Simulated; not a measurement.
# W2S6P2, PBE: a self-consistent calculation at fixed positions

Program: an electronic-structure code (development build), plane waves with its own PAW datasets. The cell is a known structure type with other elements put in, at an estimated volume. It was generated, and needn't be a real material.

## Input

Lengths are in Å, energies in eV and positions fractional. Keys for the starting density, mixing and convergence are left out.

```yaml
crystal:
  lattice:
    - [6.070173, 0.0, 0.0]
    - [-3.035086, 5.256927, 0.0]
    - [0.0, -3.504615, 6.38044]
  atoms:
    - { symbol: W, position: [0.16788, 0.33576, 0.50364] }
    - { symbol: W, position: [0.83212, 0.66424, 0.49636] }
    - { symbol: S, position: [0.41104, 0.15724, 0.24522] }
    - { symbol: S, position: [0.08798, 0.49902, 0.24522] }
    - { symbol: S, position: [0.7462, 0.83418, 0.24522] }
    - { symbol: S, position: [0.58896, 0.84276, 0.75478] }
    - { symbol: S, position: [0.91202, 0.50098, 0.75478] }
    - { symbol: S, position: [0.2538, 0.16582, 0.75478] }
    - { symbol: P, position: [0.44516, 0.89032, 0.33548] }
    - { symbol: P, position: [0.55484, 0.10968, 0.66452] }
kpoints:
  mp_grid: { grid: [4, 4, 3], shift: [0.0, 0.0, 0.5] }
magnetization:
  spin_polarized: false
scf:
  occupations: { method: fermi_dirac }
  lower_state_search: "off"
hamiltonian:
  pseudopotentials: { kind: paw }
  xc: pbe
basis:
  ecutwfc: 420
```

## Result

- Free energy: -27693.2087 eV per cell, -2769.3209 eV per atom (its zero depends on the PAW datasets)
- Energy extrapolated to zero smearing: -27693.0906 eV per cell
- Valence electrons: 74
- k-points at the start of the run: 26
- Spin: not polarised

Electrons near each atom are the smooth valence density's integral over a sphere (radii in Å: W 1.40, S 1.32, P 1.39). The spheres may overlap, only waves up to 11 Å⁻¹ are summed, and the values aren't ionic charges.

| Atom | Electrons |
|---|---|
| W 1 | 12.19 |
| W 2 | 12.19 |
| S 3 | 5.44 |
| S 4 | 5.44 |
| S 5 | 5.44 |
| S 6 | 5.44 |
| S 7 | 5.44 |
| S 8 | 5.44 |
| P 9 | 5.46 |
| P 10 | 5.46 |

Long-wave Fourier components of the smooth valence density, as its integral over the cell times exp(-iG·r), in electrons:

| h k l | d, Å | Re | Im |
|---|---|---|---|
| 0 0 1 | 6.380 | -26.9 | 0.00 |
| 0 1 -1 | 5.069 | 4.27 | 0.00 |
| 1 0 0 | 5.069 | 4.27 | 0.00 |
| 1 -1 0 | 5.069 | 4.27 | 0.00 |
| 1 0 -1 | 4.608 | -5.40 | 0.00 |
| 1 -1 1 | 4.608 | -5.40 | 0.00 |
| 0 1 0 | 4.608 | -5.40 | 0.00 |
| 1 0 1 | 3.539 | -7.61 | 0.00 |
| 0 1 -2 | 3.539 | -7.61 | 0.00 |
| 1 -1 -1 | 3.539 | -7.61 | 0.00 |
| 0 0 2 | 3.190 | -3.06 | 0.00 |
| 0 1 1 | 3.095 | 8.68 | 0.00 |
| 1 0 -2 | 3.095 | 8.68 | 0.00 |
| 1 -1 2 | 3.095 | 8.68 | 0.00 |

This state isn't known to be the ground state.
